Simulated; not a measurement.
# B6P8, r2SCAN: a self-consistent calculation at fixed positions

Program: an electronic-structure code (development build), plane waves with its own PAW datasets. The cell is a known structure type with other elements put in, then strained and with its atoms displaced. It was generated, and needn't be a real material.

## Input

Lengths are in Å, energies in eV and positions fractional. Keys for the starting density, mixing and convergence are left out.

```yaml
crystal:
  lattice:
    - [-0.000905, 4.066983, 4.060796]
    - [4.051254, 0.008778, 4.051113]
    - [4.059521, 4.065567, 0.000511]
  atoms:
    - { symbol: B, position: [0.633917, 0.629232, 0.643356] }
    - { symbol: B, position: [0.1234, 0.649167, 0.596502] }
    - { symbol: B, position: [0.642633, 0.615273, 0.122842] }
    - { symbol: B, position: [0.645719, 0.123915, 0.642143] }
    - { symbol: P, position: [0.378294, 0.372897, 0.351291] }
    - { symbol: P, position: [0.389769, 0.851964, 0.867257] }
    - { symbol: P, position: [0.384754, 0.363557, 0.869606] }
    - { symbol: P, position: [0.886232, 0.381336, 0.880984] }
    - { symbol: P, position: [0.86388, 0.40203, 0.370277] }
    - { symbol: P, position: [0.860054, 0.884476, 0.859181] }
    - { symbol: P, position: [0.379206, 0.864067, 0.396507] }
    - { symbol: P, position: [0.870397, 0.888826, 0.385541] }
    - { symbol: B, position: [0.9872, 0.001608, 0.008122] }
    - { symbol: B, position: [0.222251, 0.232547, 0.278097] }
kpoints:
  mp_grid: { grid: [4, 4, 4], shift: [0.0, 0.0, 0.0] }
magnetization:
  spin_polarized: false
scf:
  occupations: { method: fermi_dirac }
  lower_state_search: "off"
hamiltonian:
  pseudopotentials: { kind: paw }
  xc: r2scan
basis:
  ecutwfc: 500
```

## Result

- Free energy: -7001.5462 eV per cell, -500.1104 eV per atom (its zero depends on the PAW datasets)
- Energy extrapolated to zero smearing: -7001.4752 eV per cell
- Valence electrons: 58
- k-points at the start of the run: 36
- Spin: not polarised

Electrons near each atom are the smooth valence density's integral over a sphere (radii in Å: B 1.15, P 1.39). The spheres may overlap, only waves up to 11 Å⁻¹ are summed, and the values aren't ionic charges.

| Atom | Electrons |
|---|---|
| B 1 | 3.69 |
| B 2 | 3.56 |
| B 3 | 3.61 |
| B 4 | 3.73 |
| P 5 | 5.26 |
| P 6 | 5.41 |
| P 7 | 5.25 |
| P 8 | 5.53 |
| P 9 | 5.64 |
| P 10 | 5.71 |
| P 11 | 5.53 |
| P 12 | 5.62 |
| B 13 | 3.93 |
| B 14 | 4.19 |

Long-wave Fourier components of the smooth valence density, as its integral over the cell times exp(-iG·r), in electrons:

| h k l | d, Å | Re | Im |
|---|---|---|---|
| 1 0 0 | 4.690 | -0.75 | 2.34 |
| 1 1 1 | 4.689 | -1.34 | -0.86 |
| 0 0 1 | 4.688 | -1.53 | 1.28 |
| 0 1 0 | 4.675 | -0.86 | 1.50 |
| 1 0 1 | 4.062 | -1.23 | 0.00 |
| 0 1 1 | 4.056 | -1.46 | -0.02 |
| 1 1 0 | 4.056 | 0.06 | -0.41 |
| 2 1 1 | 2.874 | 2.69 | -1.20 |
| 1 1 2 | 2.873 | 2.87 | -1.03 |
| 1 0 -1 | 2.871 | 2.81 | 1.19 |
| 1 -1 0 | 2.867 | 2.89 | 0.28 |
| 0 1 -1 | 2.866 | 2.63 | -1.09 |
| 1 2 1 | 2.865 | 2.72 | 0.65 |
| 2 1 2 | 2.451 | 2.74 | -2.29 |

This state isn't known to be the ground state.
